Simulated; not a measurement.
# O9BaTa2Bi2, a composed functional: a self-consistent calculation at fixed positions

Program: an electronic-structure code (development build), plane waves with its own PAW datasets. The cell is a slab in vacuum. It was generated, and needn't be a real material.

## Input

Lengths are in Å, energies in eV and positions fractional. Keys for the starting density, mixing and convergence are left out.

```yaml
crystal:
  lattice:
    - [3.943881, 0.0, 0.0]
    - [2.273506, 12.826597, 0.0]
    - [0.0, 0.0, 20.36547215]
  atoms:
    - { symbol: O, position: [0.332325, 0.327, 0.44466843] }
    - { symbol: O, position: [0.659187, 0.704059, 0.5019408] }
    - { symbol: Ba, position: [0.987599, 0.035066, 0.56595797] }
    - { symbol: Ta, position: [0.409185, 0.186065, 0.45586444] }
    - { symbol: Ta, position: [0.59251, 0.842403, 0.48884986] }
    - { symbol: O, position: [0.507591, 0.01519, 0.47439729] }
    - { symbol: O, position: [0.243721, 0.524617, 0.51898398] }
    - { symbol: O, position: [0.744258, 0.50106, 0.4259818] }
    - { symbol: O, position: [0.408034, 0.189013, 0.55140904] }
    - { symbol: O, position: [0.918351, 0.171601, 0.45711981] }
    - { symbol: O, position: [0.560131, 0.881604, 0.58262691] }
    - { symbol: O, position: [0.065423, 0.862827, 0.48874096] }
    - { symbol: Bi, position: [0.187973, 0.598823, 0.41737309] }
    - { symbol: Bi, position: [0.800691, 0.430549, 0.52898204] }
kpoints:
  mp_grid: { grid: [5, 2, 1], shift: [0.0, 0.5, 0.0] }
magnetization:
  spin_polarized: false
scf:
  occupations: { method: gaussian, width: 0.1096 }
  lower_state_search: "off"
hamiltonian:
  pseudopotentials: { kind: paw }
  xc: { exchange: { rpbe: 0.34, pbe: 0.66 }, correlation: pbe }
efield:
  axis: 3
  dipole_correction: true
  amplitude: 0.298
basis:
  ecutwfc: 420
```

## Result

- Free energy: -55745.0408 eV per cell, -3981.7886 eV per atom (its zero depends on the PAW datasets)
- Energy extrapolated to zero smearing: -55745.0393 eV per cell
- Valence electrons: 120
- k-points at the start of the run: 5
- Spin: not polarised

Electrons near each atom are the smooth valence density's integral over a sphere (radii in Å: O 0.95, Ba 1.40, Ta 1.40, Bi 1.40). The spheres may overlap, only waves up to 11 Å⁻¹ are summed, and the values aren't ionic charges.

| Atom | Electrons |
|---|---|
| O 1 | 5.68 |
| O 2 | 5.68 |
| Ba 3 | 7.39 |
| Ta 4 | 11.88 |
| Ta 5 | 11.92 |
| O 6 | 5.63 |
| O 7 | 5.55 |
| O 8 | 5.54 |
| O 9 | 5.62 |
| O 10 | 5.77 |
| O 11 | 5.57 |
| O 12 | 5.76 |
| Bi 13 | 12.53 |
| Bi 14 | 12.48 |

Long-wave Fourier components of the smooth valence density, as its integral over the cell times exp(-iG·r), in electrons:

| h k l | d, Å | Re | Im |
|---|---|---|---|
| 0 0 1 | 20.366 | -113 | -7.18 |
| 0 1 0 | 12.827 | -0.80 | -2.16 |
| 0 1 1 | 10.853 | 0.04 | 11.2 |
| 0 1 -1 | 10.853 | 0.15 | -6.60 |
| 0 0 2 | 10.183 | 92.4 | 12.6 |
| 0 1 2 | 7.975 | 2.19 | -16.5 |
| 0 1 -2 | 7.975 | 1.19 | 11.7 |
| 0 0 3 | 6.788 | -65.0 | -15.1 |
| 0 2 0 | 6.413 | 8.07 | -1.92 |
| 0 2 1 | 6.117 | -15.1 | 2.85 |
| 0 2 -1 | 6.117 | 1.49 | -1.49 |
| 0 1 3 | 6.000 | -5.24 | 15.0 |
| 0 1 -3 | 6.000 | -2.38 | -11.5 |
| 0 2 2 | 5.427 | 17.4 | -1.82 |

This state isn't known to be the ground state.
